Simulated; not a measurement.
# Ga4Pt12, PBE: a self-consistent calculation at fixed positions

Program: an electronic-structure code (development build), plane waves with its own PAW datasets. The cell is disordered. It was generated, and needn't be a real material.

## Input

Lengths are in Å, energies in eV and positions fractional. Keys for the starting density, mixing and convergence are left out.

```yaml
crystal:
  lattice:
    - [6.953488, 0.102513, -0.321693]
    - [0.319633, 4.894347, 0.677374]
    - [0.326676, 0.198648, 7.225562]
  atoms:
    - { symbol: Ga, position: [0.60567, 0.587155, 0.551765] }
    - { symbol: Ga, position: [0.122249, 0.453699, 0.433572] }
    - { symbol: Ga, position: [0.300207, 0.543409, 0.985938] }
    - { symbol: Ga, position: [0.482613, 0.108304, 0.044669] }
    - { symbol: Pt, position: [0.256175, 0.25055, 0.746263] }
    - { symbol: Pt, position: [0.771141, 0.921038, 0.323853] }
    - { symbol: Pt, position: [0.569517, 0.949836, 0.746844] }
    - { symbol: Pt, position: [0.122412, 0.954479, 0.429371] }
    - { symbol: Pt, position: [0.436343, 0.188391, 0.371344] }
    - { symbol: Pt, position: [0.721494, 0.444163, 0.229849] }
    - { symbol: Pt, position: [0.712, 0.414436, 0.879378] }
    - { symbol: Pt, position: [0.850026, 0.197132, 0.586368] }
    - { symbol: Pt, position: [0.992619, 0.644508, 0.710285] }
    - { symbol: Pt, position: [0.131138, 0.078444, 0.073428] }
    - { symbol: Pt, position: [0.395829, 0.71029, 0.272542] }
    - { symbol: Pt, position: [0.841639, 0.832585, 0.990283] }
kpoints:
  mp_grid: { grid: [3, 4, 3], shift: [0.5, 0.0, 0.5] }
magnetization:
  spin_polarized: false
scf:
  occupations: { method: fermi_dirac }
  lower_state_search: "off"
hamiltonian:
  pseudopotentials: { kind: paw }
  xc: pbe
basis:
  ecutwfc: 420
```

## Result

- Free energy: -165406.2528 eV per cell, -10337.8908 eV per atom (its zero depends on the PAW datasets)
- Energy extrapolated to zero smearing: -165406.0696 eV per cell
- Valence electrons: 268
- k-points at the start of the run: 19
- Spin: not polarised

Electrons near each atom are the smooth valence density's integral over a sphere (radii in Å: Ga 1.40, Pt 1.40). The spheres may overlap, only waves up to 11 Å⁻¹ are summed, and the values aren't ionic charges.

| Atom | Electrons |
|---|---|
| Ga 1 | 12.61 |
| Ga 2 | 12.67 |
| Ga 3 | 12.21 |
| Ga 4 | 12.82 |
| Pt 5 | 17.26 |
| Pt 6 | 17.34 |
| Pt 7 | 17.27 |
| Pt 8 | 17.52 |
| Pt 9 | 17.41 |
| Pt 10 | 17.35 |
| Pt 11 | 17.31 |
| Pt 12 | 17.33 |
| Pt 13 | 17.26 |
| Pt 14 | 17.18 |
| Pt 15 | 17.53 |
| Pt 16 | 17.29 |

Long-wave Fourier components of the smooth valence density, as its integral over the cell times exp(-iG·r), in electrons:

| h k l | d, Å | Re | Im |
|---|---|---|---|
| 0 0 1 | 7.134 | -8.36 | -7.16 |
| 1 0 0 | 6.943 | -6.82 | 13.0 |
| 1 0 -1 | 5.008 | -0.69 | -11.3 |
| 1 0 1 | 4.944 | -17.5 | 14.5 |
| 0 1 0 | 4.869 | 10.3 | -8.83 |
| 0 1 1 | 4.377 | 9.31 | -8.56 |
| 1 1 0 | 4.132 | -9.72 | 2.96 |
| 1 -1 0 | 3.855 | 15.4 | -13.1 |
| 1 1 1 | 3.804 | -12.8 | -20.3 |
| 0 1 -1 | 3.741 | -7.13 | 14.4 |
| 1 -1 -1 | 3.608 | 10.1 | -2.71 |
| 0 0 2 | 3.567 | -1.14 | 16.2 |
| 2 0 0 | 3.471 | -19.5 | -6.42 |
| 1 1 -1 | 3.384 | 3.01 | 30.2 |

This state isn't known to be the ground state.
